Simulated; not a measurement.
# N2Rh2Na2, a composed functional: a self-consistent calculation at fixed positions

Program: an electronic-structure code (development build), plane waves with its own PAW datasets. The cell is a known structure type with other elements put in, then strained and with its atoms displaced. It was generated, and needn't be a real material.

## Input

Lengths are in Å, energies in eV and positions fractional. Keys for the starting density, mixing and convergence are left out.

```yaml
crystal:
  lattice:
    - [3.725182, -0.010822, -0.013028]
    - [-1.871963, 3.265621, -0.001976]
    - [-0.024198, -0.018208, 6.94343]
  atoms:
    - { symbol: "N", position: [0.361583, 0.670498, 0.741089] }
    - { symbol: "N", position: [0.6987, 0.321485, 0.235243] }
    - { symbol: Rh, position: [0.355701, 0.687547, 0.236317] }
    - { symbol: Rh, position: [0.668469, 0.317254, 0.762699] }
    - { symbol: Na, position: [0.992634, 0.040698, 0.984877] }
    - { symbol: Na, position: [0.022832, 0.026444, 0.515026] }
kpoints:
  mp_grid: { grid: [3, 3, 2], shift: [0, 0, 0] }
magnetization:
  spin_polarized: false
scf:
  occupations: { method: fermi_dirac }
hamiltonian:
  pseudopotentials: { kind: paw }
  xc:
    exchange: hjs_pbesol
    correlation: pbesol
    exx: { coeff: 0.232, omega: 0.278 }
basis:
  ecutwfc: 420
```

## Result

The hybrid ran on the mesh above. Its free energy and density were then corrected to a 6×6×3 mesh, by adding the change that a PBEsol run showed between the two meshes.

- Free energy: -16425.6138 eV per cell, -2737.6023 eV per atom (its zero depends on the PAW datasets)
- Valence electrons: 62
- k-points at the start of the run: 10
- Spin: not polarised

Electrons near each atom are the smooth valence density's integral over a sphere (radii in Å: N 1.02, Rh 1.40, Na 1.40). The spheres may overlap, only waves up to 11 Å⁻¹ are summed, and the values aren't ionic charges.

| Atom | Electrons |
|---|---|
| N 1 | 4.58 |
| N 2 | 4.58 |
| Rh 3 | 16.20 |
| Rh 4 | 16.26 |
| Na 5 | 8.63 |
| Na 6 | 8.47 |

Long-wave Fourier components of the smooth valence density, as its integral over the cell times exp(-iG·r), in electrons:

| h k l | d, Å | Re | Im |
|---|---|---|---|
| 0 0 1 | 6.943 | 2.72 | 1.62 |
| 0 0 2 | 3.472 | -16.7 | -1.25 |
| 0 1 0 | 3.260 | 1.08 | -2.84 |
| 1 -1 0 | 3.243 | -2.86 | 3.80 |
| 1 0 0 | 3.226 | -2.40 | 0.96 |
| 0 1 -1 | 2.957 | -14.7 | -1.72 |
| 0 1 1 | 2.945 | 12.9 | -0.17 |
| 1 -1 -1 | 2.942 | -13.5 | 0.23 |
| 1 0 -1 | 2.936 | 10.9 | 0.22 |
| 1 -1 1 | 2.934 | 10.7 | 2.83 |
| 1 0 1 | 2.916 | -12.6 | 3.15 |
| 0 1 -2 | 2.383 | 17.9 | -2.82 |
| 1 -1 -2 | 2.374 | 21.2 | 0.42 |
| 1 0 -2 | 2.374 | 25.5 | -2.31 |

This state isn't known to be the ground state.
